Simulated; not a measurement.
# C2Br2O4Hg2, LDA: a self-consistent calculation at fixed positions

Program: an electronic-structure code (development build), plane waves with its own PAW datasets. The cell is a known structure type with other elements put in, at an estimated volume. It was generated, and needn't be a real material.

## Input

Lengths are in Å, energies in eV and positions fractional. Keys for the starting density, mixing and convergence are left out.

```yaml
crystal:
  lattice:
    - [2.961572, 2.926827, 0.0]
    - [2.961572, -2.926827, 0.0]
    - [0.856514, 0.0, -9.353595]
  atoms:
    - { symbol: C, position: [0.633, 0.367, 0.5] }
    - { symbol: C, position: [0.367, 0.633, 0.5] }
    - { symbol: Br, position: [0.273, 0.273, 0.8811] }
    - { symbol: Br, position: [0.727, 0.727, 0.1189] }
    - { symbol: O, position: [0.788, 0.328, 0.6109] }
    - { symbol: O, position: [0.672, 0.212, 0.3891] }
    - { symbol: O, position: [0.212, 0.672, 0.3891] }
    - { symbol: O, position: [0.328, 0.788, 0.6109] }
    - { symbol: Hg, position: [0.7732, 0.7732, 0.777] }
    - { symbol: Hg, position: [0.2268, 0.2268, 0.223] }
kpoints:
  mp_grid: { grid: [4, 4, 2], shift: [0.5, 0.5, 0.0] }
magnetization:
  spin_polarized: false
scf:
  occupations: { method: fermi_dirac }
  lower_state_search: "off"
hamiltonian:
  pseudopotentials: { kind: paw }
  xc: lda
basis:
  ecutwfc: 420
```

## Result

- Free energy: -35135.4061 eV per cell, -3513.5406 eV per atom (its zero depends on the PAW datasets)
- Energy extrapolated to zero smearing: -35135.4006 eV per cell
- Valence electrons: 86
- k-points at the start of the run: 12
- Spin: not polarised

Electrons near each atom are the smooth valence density's integral over a sphere (radii in Å: C 1.06, Br 1.40, O 0.95, Hg 1.40). The spheres may overlap, only waves up to 11 Å⁻¹ are summed, and the values aren't ionic charges.

| Atom | Electrons |
|---|---|
| C 1 | 5.54 |
| C 2 | 5.54 |
| Br 3 | 5.92 |
| Br 4 | 5.92 |
| O 5 | 5.88 |
| O 6 | 5.88 |
| O 7 | 5.88 |
| O 8 | 5.88 |
| Hg 9 | 18.25 |
| Hg 10 | 18.25 |

Long-wave Fourier components of the smooth valence density, as its integral over the cell times exp(-iG·r), in electrons:

| h k l | d, Å | Re | Im |
|---|---|---|---|
| 0 0 1 | 9.354 | -9.57 | 0.00 |
| 0 0 2 | 4.677 | -19.9 | 0.00 |
| 0 1 0 | 4.155 | -2.93 | 0.00 |
| 1 0 0 | 4.155 | -2.93 | 0.00 |
| 0 1 1 | 3.891 | -18.7 | 0.00 |
| 1 0 1 | 3.891 | -18.7 | 0.00 |
| 0 1 -1 | 3.710 | 28.5 | 0.00 |
| 1 0 -1 | 3.710 | 28.5 | 0.00 |
| 0 1 2 | 3.210 | -8.66 | 0.00 |
| 1 0 2 | 3.210 | -8.66 | 0.00 |
| 0 0 3 | 3.118 | -11.5 | 0.00 |
| 0 1 -2 | 3.012 | -4.71 | 0.00 |
| 1 0 -2 | 3.012 | -4.71 | 0.00 |
| 1 1 0 | 2.949 | -11.5 | 0.00 |

This state isn't known to be the ground state.
